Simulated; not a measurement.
# RbZn4As3, PBEsol with spin-orbit coupling: a self-consistent calculation at fixed positions

Program: an electronic-structure code (development build), plane waves with its own PAW datasets. The cell is a known structure type with other elements put in, at an estimated volume. It was generated, and needn't be a real material.

## Input

Lengths are in Å, energies in eV and positions fractional. Keys for the starting density, mixing and convergence are left out.

```yaml
crystal:
  lattice:
    - [4.164581, 0.0, 0.0]
    - [0.0, 4.164581, 0.0]
    - [0.0, 0.0, 10.534779]
  atoms:
    - { symbol: Rb, position: [0.0, 0.0, 0.5] }
    - { symbol: Zn, position: [0.0, 0.5, 0.15487] }
    - { symbol: Zn, position: [0.5, 0.0, 0.15487] }
    - { symbol: Zn, position: [0.0, 0.5, 0.84513] }
    - { symbol: Zn, position: [0.5, 0.0, 0.84513] }
    - { symbol: As, position: [0.5, 0.5, 0.28373] }
    - { symbol: As, position: [0.5, 0.5, 0.71627] }
    - { symbol: As, position: [0.0, 0.0, 0.0] }
kpoints:
  mp_grid: { grid: [4, 4, 2], shift: [0.5, 0.5, 0.5] }
magnetization:
  noncollinear: true
  spin_orbit: true
scf:
  occupations: { method: fermi_dirac }
hamiltonian:
  pseudopotentials: { kind: paw_fr }
  xc: pbesol
basis:
  ecutwfc: 420
```

## Result

- Free energy: -30783.1105 eV per cell, -3847.8888 eV per atom (its zero depends on the PAW datasets)
- Energy extrapolated to zero smearing: -30783.1103 eV per cell
- Valence electrons: 102
- k-points at the start of the run: 3
- Spin: spinor wavefunctions, with every site's spin moment under 0.01 μB

Electrons near each atom are the smooth valence density's integral over a sphere (radii in Å: Rb 1.40, Zn 1.40, As 1.40). The spheres may overlap, only waves up to 11 Å⁻¹ are summed, and the values aren't ionic charges.

| Atom | Electrons |
|---|---|
| Rb 1 | 7.47 |
| Zn 2 | 11.32 |
| Zn 3 | 11.32 |
| Zn 4 | 11.32 |
| Zn 5 | 11.32 |
| As 6 | 14.21 |
| As 7 | 14.21 |
| As 8 | 14.28 |

Long-wave Fourier components of the smooth valence density, as its integral over the cell times exp(-iG·r), in electrons:

| h k l | d, Å | Re | Im |
|---|---|---|---|
| 0 0 1 | 10.535 | 26.1 | 0.00 |
| 0 0 2 | 5.267 | -19.5 | 0.00 |
| 0 1 0 | 4.165 | -6.42 | 0.00 |
| 1 0 0 | 4.165 | -6.42 | 0.00 |
| 0 1 1 | 3.873 | 11.1 | 0.00 |
| 0 1 -1 | 3.873 | 11.1 | 0.00 |
| 1 0 1 | 3.873 | 11.1 | 0.00 |
| 1 0 -1 | 3.873 | 11.1 | 0.00 |
| 0 0 3 | 3.512 | -16.1 | 0.00 |
| 0 1 2 | 3.267 | 34.6 | 0.00 |
| 0 1 -2 | 3.267 | 34.6 | 0.00 |
| 1 0 2 | 3.267 | 34.6 | 0.00 |
| 1 0 -2 | 3.267 | 34.6 | 0.00 |
| 1 1 0 | 2.945 | 0.68 | 0.00 |

This state isn't known to be the ground state.
